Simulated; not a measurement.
# Ag2Bi4, r2SCAN: a self-consistent calculation at fixed positions

Program: an electronic-structure code (development build), plane waves with its own PAW datasets. The cell is a known structure type with other elements put in, at an estimated volume, with no exact symmetry. It was generated, and needn't be a real material.

## Input

Lengths are in Å, energies in eV and positions fractional. Keys for the starting density, mixing and convergence are left out.

```yaml
crystal:
  lattice:
    - [4.39579924, 0.00484517, -0.00417291]
    - [2.18837389, -8.61928608, -0.00172314]
    - [0.00413436, 0.00018289, -4.370567]
  atoms:
    - { symbol: Ag, position: [0.064093, 0.77717, 0.750498] }
    - { symbol: Ag, position: [0.888219, 0.218887, 0.248734] }
    - { symbol: Bi, position: [0.752925, 0.505295, 0.762529] }
    - { symbol: Bi, position: [0.24613, 0.5274, 0.237195] }
    - { symbol: Bi, position: [0.426462, 0.126599, 0.735167] }
    - { symbol: Bi, position: [0.570768, 0.897878, 0.238674] }
kpoints:
  mp_grid: { grid: [4, 2, 4], shift: [0.0, 0.5, 0.5] }
magnetization:
  spin_polarized: false
scf:
  occupations: { method: gaussian, width: 0.2543 }
  lower_state_search: "off"
hamiltonian:
  pseudopotentials: { kind: paw }
  xc: r2scan
basis:
  ecutwfc: 500
```

## Result

- Free energy: -64849.9954 eV per cell, -10808.3326 eV per atom (its zero depends on the PAW datasets)
- Energy extrapolated to zero smearing: -64849.9382 eV per cell
- Valence electrons: 98
- k-points at the start of the run: 16
- Spin: not polarised

Electrons near each atom are the smooth valence density's integral over a sphere (radii in Å: Ag 1.40, Bi 1.40). The spheres may overlap, only waves up to 11 Å⁻¹ are summed, and the values aren't ionic charges.

| Atom | Electrons |
|---|---|
| Ag 1 | 17.97 |
| Ag 2 | 17.92 |
| Bi 3 | 12.86 |
| Bi 4 | 12.86 |
| Bi 5 | 12.84 |
| Bi 6 | 12.84 |

Long-wave Fourier components of the smooth valence density, as its integral over the cell times exp(-iG·r), in electrons:

| h k l | d, Å | Re | Im |
|---|---|---|---|
| 0 1 0 | 8.622 | -0.05 | 1.29 |
| 0 0 1 | 4.371 | 1.66 | -0.01 |
| 0 2 0 | 4.311 | -5.28 | -5.47 |
| 1 0 0 | 4.262 | 7.24 | 3.75 |
| 1 1 0 | 4.257 | 0.95 | 4.60 |
| 0 1 -1 | 3.898 | 12.9 | 2.72 |
| 0 1 1 | 3.898 | -16.2 | -0.34 |
| 1 -1 0 | 3.495 | -18.7 | -2.16 |
| 1 2 0 | 3.488 | -28.8 | -1.07 |
| 0 2 -1 | 3.069 | -3.13 | 3.25 |
| 0 2 1 | 3.069 | 5.72 | -1.20 |
| 1 0 1 | 3.054 | 4.56 | 2.64 |
| 1 1 1 | 3.052 | -6.70 | -4.77 |
| 1 0 -1 | 3.048 | -3.97 | -1.42 |

This state isn't known to be the ground state.
